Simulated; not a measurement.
# As2GaSn2K2, a composed functional: a self-consistent calculation at fixed positions

Program: an electronic-structure code (development build), plane waves with its own PAW datasets. The cell is a crystal's, with a point defect. It was generated, and needn't be a real material.

## Input

Lengths are in Å, energies in eV and positions fractional. Keys for the starting density, mixing and convergence are left out.

```yaml
crystal:
  lattice:
    - [3.427711, 1.911621, 5.156287]
    - [-3.211447, 1.70668, 5.094751]
    - [-0.069352, -3.913036, 5.232432]
  atoms:
    - { symbol: As, position: [0.99509, 0.003134, 0.507463] }
    - { symbol: Ga, position: [0.502183, 0.979746, 0.005729] }
    - { symbol: As, position: [0.003608, 0.466296, 0.005569] }
    - { symbol: Sn, position: [0.247532, 0.255329, 0.25239] }
    - { symbol: Sn, position: [0.7565, 0.749111, 0.779397] }
    - { symbol: K, position: [0.982667, 0.006871, 0.00305] }
    - { symbol: K, position: [0.504573, 0.520374, 0.489831] }
kpoints:
  mp_grid: { grid: [2, 2, 2], shift: [0, 0, 0] }
magnetization:
  spin_polarized: false
scf:
  occupations: { method: methfessel_paxton, width: 0.0135 }
hamiltonian:
  pseudopotentials: { kind: paw }
  xc: { preset: r2scan0, exx: 0.338 }
basis:
  ecutwfc: 500
```

## Result

The hybrid ran on the mesh above. Its free energy and density were then corrected to a 3×4×4 mesh, by adding the change that an r2SCAN run showed between the two meshes.

- Free energy: -28671.1553 eV per cell, -4095.8793 eV per atom (its zero depends on the PAW datasets)
- Valence electrons: 89
- k-points at the start of the run: 8
- Spin: not polarised

Electrons near each atom are the smooth valence density's integral over a sphere (radii in Å: As 1.40, Ga 1.40, Sn 1.40, K 1.40). The spheres may overlap, only waves up to 11 Å⁻¹ are summed, and the values aren't ionic charges.

| Atom | Electrons |
|---|---|
| As 1 | 14.56 |
| Ga 2 | 12.37 |
| As 3 | 14.65 |
| Sn 4 | 12.67 |
| Sn 5 | 12.97 |
| K 6 | 7.90 |
| K 7 | 7.87 |

Long-wave Fourier components of the smooth valence density, as its integral over the cell times exp(-iG·r), in electrons:

| h k l | d, Å | Re | Im |
|---|---|---|---|
| 1 0 0 | 5.506 | 15.6 | 1.25 |
| 0 0 1 | 5.426 | 13.3 | -1.04 |
| 0 1 0 | 5.193 | 11.0 | -0.97 |
| 1 1 1 | 5.158 | -39.0 | -1.18 |
| 0 1 1 | 4.693 | -22.2 | 1.24 |
| 1 0 1 | 4.607 | -18.8 | 3.31 |
| 1 1 0 | 4.512 | -18.6 | -3.42 |
| 1 0 -1 | 3.394 | 19.3 | 0.85 |
| 1 -1 0 | 3.314 | 19.3 | 5.84 |
| 1 1 2 | 3.262 | 18.0 | -6.37 |
| 2 1 1 | 3.232 | 15.9 | -3.00 |
| 0 1 -1 | 3.216 | 16.2 | -0.99 |
| 1 2 1 | 3.127 | 17.1 | -1.10 |
| 1 -1 -1 | 2.896 | -27.6 | 2.68 |

This state isn't known to be the ground state.
